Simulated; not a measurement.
# Cr2Sb2, PBE +U: a self-consistent calculation at fixed positions

Program: an electronic-structure code (development build), plane waves with its own PAW datasets. The cell is a known structure type with other elements put in, at an estimated volume. It was generated, and needn't be a real material.

## Input

Lengths are in Å, energies in eV and positions fractional. Keys for the starting density, mixing and convergence are left out.

```yaml
crystal:
  lattice:
    - [5.48478275, 2.74239137, 2.74239137]
    - [2.74239137, 5.48478275, 2.74239137]
    - [2.74239137, 2.74239137, 5.48478275]
  atoms:
    - { symbol: Cr, position: [0.0, 0.0, 0.0], spin: 3.0 }
    - { symbol: Cr, position: [0.5, 0.5, 0.5], spin: -3.0 }
    - { symbol: Sb, position: [0.25, 0.25, 0.25] }
    - { symbol: Sb, position: [0.75, 0.75, 0.75] }
kpoints:
  mp_grid: { grid: [5, 5, 5], shift: [0.0, 0.0, 0.0] }
magnetization:
  spin_polarized: true
scf:
  occupations: { method: fermi_dirac }
hamiltonian:
  pseudopotentials: { kind: paw }
  xc: pbe
  hubbard:
    projectors: all-electron-ortho-atomic
    sites: [{ species: Cr, l: d, u_eff: 4.97 }]
basis:
  ecutwfc: 420
```

## Result

- Free energy: -19718.6745 eV per cell, -4929.6686 eV per atom (its zero depends on the PAW datasets)
- Energy extrapolated to zero smearing: -19718.6469 eV per cell
- Valence electrons: 58
- k-points at the start of the run: 19
- Spin: collinear
- Total spin moment of the cell: about 0.0 μB

Electrons near each atom are the smooth valence density's integral over a sphere (radii in Å: Cr 1.40, Sb 1.40). The spheres may overlap, only waves up to 11 Å⁻¹ are summed, and the values aren't ionic charges. The spin moments are the program's own, from other spheres that don't overlap.

| Atom | Electrons | Spin moment, μB |
|---|---|---|
| Cr 1 | 13.22 | 3.93 |
| Cr 2 | 13.22 | -3.93 |
| Sb 3 | 13.30 | 0.00 |
| Sb 4 | 13.30 | 0.00 |

Long-wave Fourier components of the smooth valence density, as the integral over the cell of the density times exp(-iG·r), in electrons:

| h k l | d, Å | Re | Im |
|---|---|---|---|
| 0 1 1 | 3.167 | 0.89 | 0.00 |
| 1 0 1 | 3.167 | 0.89 | 0.00 |
| 1 1 0 | 3.167 | 0.89 | 0.00 |
| 2 2 2 | 3.167 | 0.92 | 0.00 |
| 1 2 1 | 2.742 | 34.1 | 0.00 |
| 1 1 2 | 2.742 | 34.1 | 0.00 |
| 2 1 1 | 2.742 | 34.1 | 0.00 |
| 1 -1 0 | 1.939 | 24.2 | 0.00 |
| 0 1 -1 | 1.939 | 24.2 | 0.00 |
| 1 0 -1 | 1.939 | 24.2 | 0.00 |
| 2 3 3 | 1.939 | 24.2 | 0.00 |
| 3 2 3 | 1.939 | 24.2 | 0.00 |
| 3 3 2 | 1.939 | 24.2 | 0.00 |
| 0 2 0 | 1.654 | 1.54 | 0.00 |

This state isn't known to be the ground state.
